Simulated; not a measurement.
# Fe2Cr4O8, PBE +U: a self-consistent calculation at fixed positions

Program: an electronic-structure code (development build), plane waves with its own PAW datasets. The cell matches entry 9007325 of the Crystallography Open Database, at 1.007 times its volume per atom.

## Input

Lengths are in Å, energies in eV and positions fractional. Keys for the starting density, mixing and convergence are left out.

```yaml
crystal:
  lattice:
    - [0.0, 4.19844755, 4.19844755]
    - [4.19844755, 0.0, 4.19844755]
    - [4.19844755, 4.19844755, 0.0]
  atoms:
    - { symbol: Fe, position: [0.125, 0.125, 0.125], spin: -4.0 }
    - { symbol: Fe, position: [0.875, 0.875, 0.875], spin: -4.0 }
    - { symbol: Cr, position: [0.5, 0.5, 0.5], spin: 3.0 }
    - { symbol: Cr, position: [0.0, 0.5, 0.5], spin: 3.0 }
    - { symbol: Cr, position: [0.5, 0.5, 0.0], spin: 3.0 }
    - { symbol: Cr, position: [0.5, 0.0, 0.5], spin: 3.0 }
    - { symbol: O, position: [0.26265, 0.26265, 0.26265], spin: 0.0 }
    - { symbol: O, position: [0.28795, 0.73735, 0.73735], spin: 0.0 }
    - { symbol: O, position: [0.26265, 0.26265, 0.71205], spin: 0.0 }
    - { symbol: O, position: [0.73735, 0.28795, 0.73735], spin: 0.0 }
    - { symbol: O, position: [0.71205, 0.26265, 0.26265], spin: 0.0 }
    - { symbol: O, position: [0.73735, 0.73735, 0.73735], spin: 0.0 }
    - { symbol: O, position: [0.26265, 0.71205, 0.26265], spin: 0.0 }
    - { symbol: O, position: [0.73735, 0.73735, 0.28795], spin: 0.0 }
kpoints:
  mp_grid: { grid: [4, 4, 4], shift: [0.0, 0.0, 0.0] }
magnetization:
  spin_polarized: true
scf:
  occupations: { method: cold, width: 0.0107 }
  lower_state_search: "off"
hamiltonian:
  pseudopotentials: { kind: paw }
  xc: pbe
  hubbard:
    projectors: all-electron-ortho-atomic
    sites: [{ species: Cr, l: d, u_eff: 5.13 }]
basis:
  ecutwfc: 420
```

## Result

- Free energy: -27004.0281 eV per cell, -1928.8592 eV per atom (its zero depends on the PAW datasets)
- Energy extrapolated to zero smearing: -27004.0278 eV per cell
- Valence electrons: 136
- k-points at the start of the run: 8
- Spin: collinear
- Total spin moment of the cell: about 4.0 μB

Electrons near each atom are the smooth valence density's integral over a sphere (radii in Å: Fe 1.40, Cr 1.40, O 0.95). The spheres may overlap, only waves up to 11 Å⁻¹ are summed, and the values aren't ionic charges. The spin moments are the program's own, from other spheres that don't overlap.

| Atom | Electrons | Spin moment, μB |
|---|---|---|
| Fe 1 | 15.62 | -3.21 |
| Fe 2 | 15.62 | -3.21 |
| Cr 3 | 14.01 | 2.52 |
| Cr 4 | 14.01 | 2.52 |
| Cr 5 | 14.01 | 2.52 |
| Cr 6 | 14.01 | 2.52 |
| O 7 | 5.78 | -0.12 |
| O 8 | 5.78 | -0.12 |
| O 9 | 5.78 | -0.12 |
| O 10 | 5.78 | -0.12 |
| O 11 | 5.78 | -0.12 |
| O 12 | 5.78 | -0.12 |
| O 13 | 5.78 | -0.12 |
| O 14 | 5.78 | -0.12 |

Long-wave Fourier components of the smooth valence density, as its integral over the cell times exp(-iG·r), in electrons:

| h k l | d, Å | Re | Im |
|---|---|---|---|
| 0 0 1 | 4.848 | -8.99 | 0.00 |
| 0 1 0 | 4.848 | -8.99 | 0.00 |
| 1 0 0 | 4.848 | -8.99 | 0.00 |
| 1 1 1 | 4.848 | 8.99 | 0.00 |
| 1 2 1 | 2.969 | -23.4 | 0.00 |
| 2 1 1 | 2.969 | -23.4 | 0.00 |
| 0 1 -1 | 2.969 | 23.4 | 0.00 |
| 1 0 -1 | 2.969 | 23.4 | 0.00 |
| 1 1 2 | 2.969 | -23.4 | 0.00 |
| 1 -1 0 | 2.969 | 23.4 | 0.00 |
| 0 1 2 | 2.532 | -29.6 | 0.00 |
| 0 2 1 | 2.532 | -29.6 | 0.00 |
| 1 0 2 | 2.532 | -29.6 | 0.00 |
| 1 1 -1 | 2.532 | 29.6 | 0.00 |

This state isn't known to be the ground state.
